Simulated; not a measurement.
# FeO3Ba, PBE +U: a self-consistent calculation at fixed positions

Program: an electronic-structure code (development build), plane waves with its own PAW datasets. The cell is strained, with displaced atoms. It was generated, and needn't be a real material.

## Input

Lengths are in Å, energies in eV and positions fractional. Keys for the starting density, mixing and convergence are left out.

```yaml
crystal:
  lattice:
    - [3.983336, 0.003428, 0.036636]
    - [0.003428, 3.905963, 0.043681]
    - [0.036636, 0.043681, 4.006989]
  atoms:
    - { symbol: Fe, position: [0.476826, 0.511804, 0.516847] }
    - { symbol: O, position: [0.500782, 0.494324, 0.993166] }
    - { symbol: O, position: [0.000762, 0.494458, 0.4998] }
    - { symbol: O, position: [0.508948, 0.993862, 0.506717] }
    - { symbol: Ba, position: [0.005774, 0.00331, 0.026343] }
kpoints:
  mp_grid: { grid: [5, 5, 5], shift: [0.5, 0.5, 0.5] }
magnetization:
  spin_polarized: true
scf:
  occupations: { method: fermi_dirac, width: 0.0237 }
hamiltonian:
  pseudopotentials: { kind: paw }
  xc: pbe
  hubbard:
    projectors: all-electron-ortho-atomic
    sites: [{ species: Fe, l: d, u_eff: 1.16 }]
basis:
  ecutwfc: 420
```

## Result

- Free energy: -12133.6305 eV per cell, -2426.7261 eV per atom (its zero depends on the PAW datasets)
- Energy extrapolated to zero smearing: -12133.6295 eV per cell
- Valence electrons: 44
- k-points at the start of the run: 63
- Spin: collinear
- Total spin moment of the cell: about 4.0 μB

Electrons near each atom are the smooth valence density's integral over a sphere (radii in Å: Fe 1.40, O 0.95, Ba 1.40). The spheres may overlap, only waves up to 11 Å⁻¹ are summed, and the values aren't ionic charges. The spin moments are the program's own, from other spheres that don't overlap.

| Atom | Electrons | Spin moment, μB |
|---|---|---|
| Fe 1 | 16.19 | 3.07 |
| O 2 | 5.63 | 0.15 |
| O 3 | 5.64 | 0.17 |
| O 4 | 5.65 | 0.17 |
| Ba 5 | 7.46 | 0.01 |

Eigenvalues of the Hubbard occupation matrices (spin up; spin down):

- Fe 1 3d: 0.82 0.84 1.00 1.00 1.00; 0.25 0.25 0.25 0.31 0.32

Long-wave Fourier components of the smooth valence density, as the integral over the cell of the density times exp(-iG·r), in electrons:

| h k l | d, Å | Re | Im |
|---|---|---|---|
| 0 0 1 | 4.006 | -12.6 | 0.92 |
| 1 0 0 | 3.983 | -12.4 | -1.76 |
| 0 1 0 | 3.905 | -12.5 | 0.68 |
| 1 0 1 | 2.851 | 9.51 | -0.76 |
| 0 1 1 | 2.828 | 9.31 | -2.70 |
| 1 0 -1 | 2.799 | 9.06 | 3.26 |
| 1 1 0 | 2.791 | 9.37 | 0.68 |
| 1 -1 0 | 2.787 | 9.15 | 2.72 |
| 0 1 -1 | 2.766 | 9.28 | 0.59 |
| 1 1 1 | 2.321 | 3.16 | 0.10 |
| 1 -1 -1 | 2.291 | 3.52 | -3.41 |
| 1 -1 1 | 2.284 | 3.04 | -2.00 |
| 1 1 -1 | 2.260 | 3.06 | -1.33 |
| 0 0 2 | 2.003 | 18.0 | -2.03 |

This state isn't known to be the ground state.
